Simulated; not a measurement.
# Eu3Pt7Ni2, a composed functional: a self-consistent calculation at fixed positions

Program: an electronic-structure code (development build), plane waves with its own PAW datasets. The cell is a known structure type with other elements put in, then strained and with its atoms displaced. It was generated, and needn't be a real material.

## Input

Lengths are in Å, energies in eV and positions fractional. Keys for the starting density, mixing and convergence are left out.

```yaml
crystal:
  lattice:
    - [5.560792, 4.4e-05, -0.000263]
    - [-2.780358, 4.815841, 4.0e-05]
    - [-2.780745, 1.605116, 7.650491]
  atoms:
    - { symbol: Eu, position: [0.149448, 0.854283, 0.427789] }
    - { symbol: Eu, position: [0.850525, 0.137979, 0.57017] }
    - { symbol: Eu, position: [0.009039, 0.007686, 0.998732] }
    - { symbol: Pt, position: [0.562154, 0.435565, 0.194541] }
    - { symbol: Pt, position: [0.563309, 0.933824, 0.194797] }
    - { symbol: Pt, position: [0.066361, 0.441843, 0.194913] }
    - { symbol: Pt, position: [0.43617, 0.55754, 0.810535] }
    - { symbol: Pt, position: [0.927526, 0.563793, 0.80523] }
    - { symbol: Pt, position: [0.445518, 0.065288, 0.807388] }
    - { symbol: Pt, position: [0.496196, 0.502072, 0.503358] }
    - { symbol: Ni, position: [0.336257, 0.666582, 0.993996] }
    - { symbol: Ni, position: [0.671437, 0.322505, 0.013746] }
kpoints:
  mp_grid: { grid: [4, 4, 3], shift: [0.5, 0.5, 0.5] }
magnetization:
  spin_polarized: false
scf:
  occupations: { method: fermi_dirac }
  lower_state_search: standard
hamiltonian:
  pseudopotentials: { kind: paw }
  xc: { exchange: r2scan, correlation: pbe }
basis:
  ecutwfc: 500
```

## Result

- Free energy: -125751.5331 eV per cell, -10479.2944 eV per atom (its zero depends on the PAW datasets)
- Energy extrapolated to zero smearing: -125751.3365 eV per cell
- Valence electrons: 213
- k-points at the start of the run: 24
- Spin: not polarised

Electrons near each atom are the smooth valence density's integral over a sphere (radii in Å: Eu 1.40, Pt 1.40, Ni 1.38). The spheres may overlap, only waves up to 11 Å⁻¹ are summed, and the values aren't ionic charges.

| Atom | Electrons |
|---|---|
| Eu 1 | 14.69 |
| Eu 2 | 14.69 |
| Eu 3 | 14.78 |
| Pt 4 | 17.47 |
| Pt 5 | 17.50 |
| Pt 6 | 17.46 |
| Pt 7 | 17.46 |
| Pt 8 | 17.38 |
| Pt 9 | 17.43 |
| Pt 10 | 17.00 |
| Ni 11 | 19.85 |
| Ni 12 | 19.97 |

Long-wave Fourier components of the smooth valence density, as its integral over the cell times exp(-iG·r), in electrons:

| h k l | d, Å | Re | Im |
|---|---|---|---|
| 0 0 1 | 7.650 | 40.0 | -0.81 |
| 0 1 0 | 4.713 | -27.6 | -0.58 |
| 1 -1 -1 | 4.713 | -26.7 | -1.45 |
| 1 0 0 | 4.713 | -29.7 | 0.40 |
| 1 0 -1 | 4.441 | -13.3 | 0.21 |
| 0 1 1 | 4.441 | -14.0 | -1.19 |
| 1 -1 0 | 4.441 | -15.7 | 1.13 |
| 0 0 2 | 3.825 | 9.19 | -0.71 |
| 1 -1 -2 | 3.689 | -7.07 | 1.64 |
| 0 1 -1 | 3.689 | -8.52 | -1.64 |
| 1 0 1 | 3.689 | -9.75 | -0.07 |
| 1 0 -2 | 3.323 | -12.7 | -1.88 |
| 0 1 2 | 3.323 | -10.9 | 0.19 |
| 1 -1 1 | 3.323 | -10.9 | 1.59 |

This state isn't known to be the ground state.
